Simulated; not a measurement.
# YbCs2Se6Zn2, PBE: a self-consistent calculation at fixed positions

Program: an electronic-structure code (development build), plane waves with its own PAW datasets. The cell is a crystal's, with a point defect. It was generated, and needn't be a real material.

## Input

Lengths are in Å, energies in eV and positions fractional. Keys for the starting density, mixing and convergence are left out.

```yaml
crystal:
  lattice:
    - [4.007183, 0.004562, 0.001167]
    - [1.994777, -7.757553, 0.008067]
    - [-0.003086, 0.010246, -10.618302]
  atoms:
    - { symbol: Yb, position: [0.010989, 0.006112, 0.486526] }
    - { symbol: Cs, position: [0.751234, 0.495127, 0.744983] }
    - { symbol: Cs, position: [0.314807, 0.465221, 0.240195] }
    - { symbol: Se, position: [0.34519, 0.263705, 0.945721] }
    - { symbol: Se, position: [0.59731, 0.774808, 0.442262] }
    - { symbol: Se, position: [0.639058, 0.767984, 0.055862] }
    - { symbol: Se, position: [0.414767, 0.214905, 0.554264] }
    - { symbol: Se, position: [0.061765, 0.899061, 0.733147] }
    - { symbol: Se, position: [0.934752, 0.123724, 0.241582] }
    - { symbol: Zn, position: [0.446116, 0.085619, 0.751415] }
    - { symbol: Zn, position: [0.544364, 0.909789, 0.261503] }
kpoints:
  mp_grid: { grid: [5, 3, 2], shift: [0.5, 0.5, 0.0] }
magnetization:
  spin_polarized: false
scf:
  occupations: { method: fermi_dirac }
  lower_state_search: "off"
hamiltonian:
  pseudopotentials: { kind: paw }
  xc: pbe
basis:
  ecutwfc: 420
```

## Result

- Free energy: -64596.3948 eV per cell, -5872.3995 eV per atom (its zero depends on the PAW datasets)
- Energy extrapolated to zero smearing: -64596.1703 eV per cell
- Valence electrons: 162
- k-points at the start of the run: 16
- Spin: not polarised

Electrons near each atom are the smooth valence density's integral over a sphere (radii in Å: Yb 1.40, Cs 1.40, Se 1.40, Zn 1.40). The spheres may overlap, only waves up to 11 Å⁻¹ are summed, and the values aren't ionic charges.

| Atom | Electrons |
|---|---|
| Yb 1 | 22.21 |
| Cs 2 | 6.71 |
| Cs 3 | 6.71 |
| Se 4 | 14.77 |
| Se 5 | 15.22 |
| Se 6 | 14.72 |
| Se 7 | 15.19 |
| Se 8 | 15.04 |
| Se 9 | 14.97 |
| Zn 10 | 11.41 |
| Zn 11 | 11.51 |

Long-wave Fourier components of the smooth valence density, as its integral over the cell times exp(-iG·r), in electrons:

| h k l | d, Å | Re | Im |
|---|---|---|---|
| 0 0 1 | 10.618 | -24.1 | -2.43 |
| 0 1 0 | 7.760 | 55.6 | -3.92 |
| 0 1 -1 | 6.271 | -38.5 | -0.11 |
| 0 1 1 | 6.259 | -16.7 | -2.53 |
| 0 0 2 | 5.309 | 2.95 | -0.09 |
| 0 1 -2 | 4.386 | -2.94 | 1.21 |
| 0 1 2 | 4.378 | -3.13 | 1.67 |
| 1 0 0 | 3.882 | -14.2 | -1.19 |
| 0 2 0 | 3.880 | -8.27 | 3.85 |
| 1 1 0 | 3.878 | -12.4 | -3.22 |
| 0 2 -1 | 3.647 | -16.9 | 1.58 |
| 1 0 -1 | 3.646 | -30.8 | -0.77 |
| 1 0 1 | 3.646 | 5.48 | 0.81 |
| 1 1 -1 | 3.644 | -5.85 | 4.26 |

This state isn't known to be the ground state.
